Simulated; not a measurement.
# DyS2Cs, a composed functional: a self-consistent calculation at fixed positions

Program: an electronic-structure code (development build), plane waves with its own PAW datasets. The cell is a known structure type with other elements put in, at an estimated volume. It was generated, and needn't be a real material.

## Input

Lengths are in Å, energies in eV and positions fractional. Keys for the starting density, mixing and convergence are left out.

```yaml
crystal:
  lattice:
    - [2.043523, 3.539482, 0.0]
    - [-2.043523, 3.539482, 0.0]
    - [-2.043523, 1.179824, 7.637837]
  atoms:
    - { symbol: Dy, position: [0.5, 0.0, 0.5], spin: 5.0 }
    - { symbol: S, position: [0.2315, 0.537, 0.6945] }
    - { symbol: S, position: [0.7685, 0.463, 0.3055] }
    - { symbol: Cs, position: [0.0, 0.0, 0.0] }
kpoints:
  mp_grid: { grid: [5, 5, 3], shift: [0, 0, 0] }
magnetization:
  spin_polarized: true
scf:
  occupations: { method: fermi_dirac }
hamiltonian:
  pseudopotentials: { kind: paw }
  xc: { exchange: pbe, correlation: pbe, exx: { coeff: 0.065 } }
basis:
  ecutwfc: 420
```

## Result

- Free energy: -18088.4899 eV per cell, -4522.1225 eV per atom (its zero depends on the PAW datasets)
- Energy extrapolated to zero smearing: -18088.4897 eV per cell
- Valence electrons: 41
- k-points at the start of the run: 24
- Spin: collinear
- Total spin moment of the cell: about 5.0 μB

Electrons near each atom are the smooth valence density's integral over a sphere (radii in Å: Dy 1.40, S 1.32, Cs 1.40). The spheres may overlap, only waves up to 11 Å⁻¹ are summed, and the values aren't ionic charges. The spin moments are the program's own, from other spheres that don't overlap.

| Atom | Electrons | Spin moment, μB |
|---|---|---|
| Dy 1 | 17.66 | 4.91 |
| S 2 | 5.40 | 0.01 |
| S 3 | 5.40 | 0.01 |
| Cs 4 | 6.73 | 0.00 |

Long-wave Fourier components of the smooth valence density, as the integral over the cell of the density times exp(-iG·r), in electrons:

| h k l | d, Å | Re | Im |
|---|---|---|---|
| 0 0 1 | 7.638 | -14.5 | 0.00 |
| 0 0 2 | 3.819 | 13.1 | 0.00 |
| 0 1 1 | 3.498 | -9.01 | 0.00 |
| 1 0 0 | 3.498 | -9.01 | 0.00 |
| 1 1 0 | 3.498 | -9.01 | 0.00 |
| 1 1 1 | 3.382 | 10.9 | 0.00 |
| 0 1 0 | 3.382 | 10.9 | 0.00 |
| 1 0 -1 | 3.382 | 10.9 | 0.00 |
| 0 1 2 | 3.011 | 20.4 | 0.00 |
| 1 0 1 | 3.011 | 20.4 | 0.00 |
| 1 1 -1 | 3.011 | 20.4 | 0.00 |
| 1 1 2 | 2.801 | -6.73 | 0.00 |
| 0 1 -1 | 2.801 | -6.73 | 0.00 |
| 1 0 -2 | 2.801 | -6.75 | 0.00 |

This state isn't known to be the ground state. A hybrid can settle in a wrong state on a partly filled d or f shell, so these values are doubtful.
